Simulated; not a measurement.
# MoNi, PBE: a self-consistent calculation at fixed positions

Program: an electronic-structure code (development build), plane waves with its own PAW datasets. The cell is a known structure type with other elements put in, then strained and with its atoms displaced. It was generated, and needn't be a real material.

## Input

Lengths are in Å, energies in eV and positions fractional. Keys for the starting density, mixing and convergence are left out.

```yaml
crystal:
  lattice:
    - [2.961693, 0.043394, 0.072874]
    - [0.043394, 2.857774, -0.053866]
    - [0.08132, -0.060108, 3.142753]
  atoms:
    - { symbol: Mo, position: [0.549923, 0.50102, 0.526064] }
    - { symbol: Ni, position: [0.96514, 0.950543, 0.970337] }
kpoints:
  mp_grid: { grid: [6, 6, 6], shift: [0.0, 0.0, 0.5] }
magnetization:
  spin_polarized: false
scf:
  occupations: { method: fermi_dirac }
  lower_state_search: "off"
hamiltonian:
  pseudopotentials: { kind: paw }
  xc: pbe
basis:
  ecutwfc: 420
```

## Result

- Free energy: -10795.1160 eV per cell, -5397.5580 eV per atom (its zero depends on the PAW datasets)
- Energy extrapolated to zero smearing: -10795.0826 eV per cell
- Valence electrons: 32
- k-points at the start of the run: 108
- Spin: not polarised

Electrons near each atom are the smooth valence density's integral over a sphere (radii in Å: Mo 1.40, Ni 1.38). The spheres may overlap, only waves up to 11 Å⁻¹ are summed, and the values aren't ionic charges.

| Atom | Electrons |
|---|---|
| Mo 1 | 12.85 |
| Ni 2 | 18.23 |

Long-wave Fourier components of the smooth valence density, as the integral over the cell of the density times exp(-iG·r), in electrons:

| h k l | d, Å | Re | Im |
|---|---|---|---|
| 0 0 1 | 3.138 | 5.70 | 3.93 |
| 1 0 0 | 2.958 | 5.99 | 5.33 |
| 0 1 0 | 2.855 | 5.36 | 4.14 |
| 1 0 1 | 2.210 | 14.9 | 2.10 |
| 0 1 -1 | 2.154 | 15.8 | 2.15 |
| 1 0 -1 | 2.099 | 15.5 | -0.34 |
| 1 1 0 | 2.087 | 13.7 | 4.00 |
| 0 1 1 | 2.072 | 13.9 | 4.35 |
| 1 -1 0 | 2.023 | 14.7 | -2.29 |
| 1 -1 1 | 1.751 | 6.23 | 2.36 |
| 1 1 1 | 1.744 | 4.00 | 7.54 |
| 1 1 -1 | 1.732 | 5.40 | 3.57 |
| 1 -1 -1 | 1.654 | 5.50 | -1.97 |
| 0 0 2 | 1.569 | 10.1 | 2.18 |

This state isn't known to be the ground state. Spin polarisation was switched off, and a magnetic state may lie much lower.
